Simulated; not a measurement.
# Y3Zr3Al3, r2SCAN: a self-consistent calculation at fixed positions

Program: an electronic-structure code (development build), plane waves with its own PAW datasets. The cell is a known structure type with other elements put in, at an estimated volume. It was generated, and needn't be a real material.

## Input

Lengths are in Å, energies in eV and positions fractional. Keys for the starting density, mixing and convergence are left out.

```yaml
crystal:
  lattice:
    - [3.795343, 6.573726, 0.0]
    - [-3.795343, 6.573726, 0.0]
    - [0.0, 0.0, 4.10002]
  atoms:
    - { symbol: "Y", position: [0.595, 0.405, 0.5] }
    - { symbol: "Y", position: [0.405, 0.0, 0.5] }
    - { symbol: "Y", position: [0.0, 0.595, 0.5] }
    - { symbol: Zr, position: [0.3333, 0.3334, 0.0] }
    - { symbol: Zr, position: [0.6667, 0.6666, 0.0] }
    - { symbol: Zr, position: [0.0, 0.0, 0.5] }
    - { symbol: Al, position: [0.25, 0.75, 0.0] }
    - { symbol: Al, position: [0.75, 0.0, 0.0] }
    - { symbol: Al, position: [0.0, 0.25, 0.0] }
kpoints:
  mp_grid: { grid: [3, 3, 5], shift: [0.0, 0.0, 0.5] }
magnetization:
  spin_polarized: false
scf:
  occupations: { method: fermi_dirac }
  lower_state_search: "off"
hamiltonian:
  pseudopotentials: { kind: paw }
  xc: r2scan
basis:
  ecutwfc: 500
```

## Result

- Free energy: -25784.5539 eV per cell, -2864.9504 eV per atom (its zero depends on the PAW datasets)
- Energy extrapolated to zero smearing: -25784.3973 eV per cell
- Valence electrons: 78
- k-points at the start of the run: 12
- Spin: not polarised

Electrons near each atom are the smooth valence density's integral over a sphere (radii in Å: Y 1.40, Zr 1.40, Al 1.40). The spheres may overlap, only waves up to 11 Å⁻¹ are summed, and the values aren't ionic charges.

| Atom | Electrons |
|---|---|
| Y 1 | 8.97 |
| Y 2 | 8.97 |
| Y 3 | 8.97 |
| Zr 4 | 10.14 |
| Zr 5 | 10.14 |
| Zr 6 | 10.24 |
| Al 7 | 2.14 |
| Al 8 | 2.14 |
| Al 9 | 2.14 |

Long-wave Fourier components of the smooth valence density, as its integral over the cell times exp(-iG·r), in electrons:

| h k l | d, Å | Re | Im |
|---|---|---|---|
| 0 1 0 | 6.574 | -3.81 | 0.00 |
| 1 1 0 | 6.574 | -3.80 | 0.00 |
| 1 0 0 | 6.574 | -3.80 | 0.00 |
| 0 0 1 | 4.100 | -9.41 | 0.00 |
| 1 2 0 | 3.795 | 12.8 | -11.3 |
| 1 -1 0 | 3.795 | 12.8 | -11.3 |
| 2 1 0 | 3.795 | 12.8 | 11.3 |
| 0 1 1 | 3.479 | -8.88 | 0.00 |
| 0 1 -1 | 3.479 | -8.88 | 0.00 |
| 1 0 1 | 3.479 | -8.87 | 0.00 |
| 1 0 -1 | 3.479 | -8.87 | 0.00 |
| 1 1 1 | 3.479 | -8.87 | 0.00 |
| 1 1 -1 | 3.479 | -8.87 | 0.00 |
| 0 2 0 | 3.287 | 9.27 | 0.00 |

This state isn't known to be the ground state.
